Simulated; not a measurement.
# Lu4N4, r2SCAN: a self-consistent calculation at fixed positions

Program: an electronic-structure code (development build), plane waves with its own PAW datasets. The cell is strained, with displaced atoms. It was generated, and needn't be a real material.

## Input

Lengths are in Å, energies in eV and positions fractional. Keys for the starting density, mixing and convergence are left out.

```yaml
crystal:
  lattice:
    - [-2.565564, 2.430181, 5.060087]
    - [2.422238, -2.39417, 4.970419]
    - [2.490882, 2.409156, -0.026829]
  atoms:
    - { symbol: Lu, position: [0.027542, 0.996029, 0.022962] }
    - { symbol: Lu, position: [0.003924, 0.463229, 0.438613] }
    - { symbol: Lu, position: [0.439263, 0.042572, 0.447054] }
    - { symbol: Lu, position: [0.482421, 0.480768, 0.982028] }
    - { symbol: "N", position: [0.279166, 0.280068, 0.97482] }
    - { symbol: "N", position: [0.293395, 0.725044, 0.52047] }
    - { symbol: "N", position: [0.745957, 0.193716, 0.459654] }
    - { symbol: "N", position: [0.793283, 0.733362, 0.023422] }
kpoints:
  mp_grid: { grid: [3, 3, 5], shift: [0.0, 0.0, 0.5] }
magnetization:
  spin_polarized: false
scf:
  occupations: { method: fermi_dirac }
  lower_state_search: "off"
hamiltonian:
  pseudopotentials: { kind: paw }
  xc: r2scan
basis:
  ecutwfc: 500
```

## Result

- Free energy: -60525.8219 eV per cell, -7565.7277 eV per atom (its zero depends on the PAW datasets)
- Energy extrapolated to zero smearing: -60525.8208 eV per cell
- Valence electrons: 120
- k-points at the start of the run: 23
- Spin: not polarised

Electrons near each atom are the smooth valence density's integral over a sphere (radii in Å: Lu 1.40, N 1.02). The spheres may overlap, only waves up to 11 Å⁻¹ are summed, and the values aren't ionic charges.

| Atom | Electrons |
|---|---|
| Lu 1 | 22.90 |
| Lu 2 | 23.02 |
| Lu 3 | 23.10 |
| Lu 4 | 23.21 |
| N 5 | 5.07 |
| N 6 | 4.84 |
| N 7 | 4.77 |
| N 8 | 4.70 |

Long-wave Fourier components of the smooth valence density, as the integral over the cell of the density times exp(-iG·r), in electrons:

| h k l | d, Å | Re | Im |
|---|---|---|---|
| 1 0 0 | 5.771 | 0.39 | -14.8 |
| 0 1 0 | 5.637 | -0.57 | -12.5 |
| 1 1 0 | 5.014 | -0.19 | -1.43 |
| 1 -1 0 | 3.467 | 4.35 | -8.92 |
| 0 0 1 | 3.463 | 2.14 | -14.1 |
| 2 1 0 | 3.041 | -4.16 | -6.35 |
| 1 0 -1 | 3.018 | 0.28 | 7.52 |
| 1 2 0 | 2.982 | 3.42 | 2.31 |
| 0 1 1 | 2.976 | -4.74 | 2.09 |
| 0 1 -1 | 2.927 | 1.06 | 9.83 |
| 1 0 1 | 2.924 | 0.10 | -4.39 |
| 2 0 0 | 2.886 | 48.7 | 13.4 |
| 1 1 -1 | 2.869 | 53.2 | -3.34 |
| 1 1 1 | 2.830 | 47.9 | 17.9 |

This state isn't known to be the ground state.
